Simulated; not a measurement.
# AgCl, r2SCAN: a self-consistent calculation at fixed positions

Program: an electronic-structure code (development build), plane waves with its own PAW datasets. The cell is a known structure type with other elements put in, then strained and with its atoms displaced. It was generated, and needn't be a real material.

## Input

Lengths are in Å, energies in eV and positions fractional. Keys for the starting density, mixing and convergence are left out.

```yaml
crystal:
  lattice:
    - [0.02444, 2.662139, 2.734146]
    - [2.853527, -0.032143, 2.790729]
    - [2.737603, 2.602798, 0.083781]
  atoms:
    - { symbol: Ag, position: [0.926615, 0.105244, 0.998344] }
    - { symbol: Cl, position: [0.513752, 0.489432, 0.497192] }
kpoints:
  mp_grid: { grid: [6, 6, 6], shift: [0.0, 0.5, 0.5] }
magnetization:
  spin_polarized: false
scf:
  occupations: { method: fermi_dirac }
  lower_state_search: "off"
hamiltonian:
  pseudopotentials: { kind: paw }
  xc: r2scan
basis:
  ecutwfc: 500
```

## Result

- Free energy: -8688.5250 eV per cell, -4344.2625 eV per atom (its zero depends on the PAW datasets)
- Energy extrapolated to zero smearing: -8688.5250 eV per cell
- Valence electrons: 26
- k-points at the start of the run: 108
- Spin: not polarised

Electrons near each atom are the smooth valence density's integral over a sphere (radii in Å: Ag 1.40, Cl 1.28). The spheres may overlap, only waves up to 11 Å⁻¹ are summed, and the values aren't ionic charges.

| Atom | Electrons |
|---|---|
| Ag 1 | 18.01 |
| Cl 2 | 6.32 |

Long-wave Fourier components of the smooth valence density, as its integral over the cell times exp(-iG·r), in electrons:

| h k l | d, Å | Re | Im |
|---|---|---|---|
| 0 1 0 | 3.211 | 6.64 | -8.42 |
| 1 1 1 | 3.162 | 9.14 | -2.47 |
| 1 0 0 | 3.129 | 7.98 | 6.14 |
| 0 0 1 | 3.038 | 9.23 | 0.07 |
| 0 1 1 | 2.779 | 12.6 | -7.01 |
| 1 1 0 | 2.718 | 14.5 | -2.40 |
| 1 0 1 | 2.647 | 13.1 | 5.05 |
| 1 2 1 | 1.995 | 6.92 | -6.27 |
| 1 -1 0 | 1.950 | 4.78 | 7.19 |
| 2 1 1 | 1.907 | 8.78 | 2.03 |
| 1 0 -1 | 1.895 | 8.17 | 3.31 |
| 0 1 -1 | 1.886 | 7.19 | -4.80 |
| 1 1 2 | 1.885 | 8.77 | -1.37 |
| 0 2 1 | 1.704 | 1.05 | -6.48 |

This state isn't known to be the ground state.
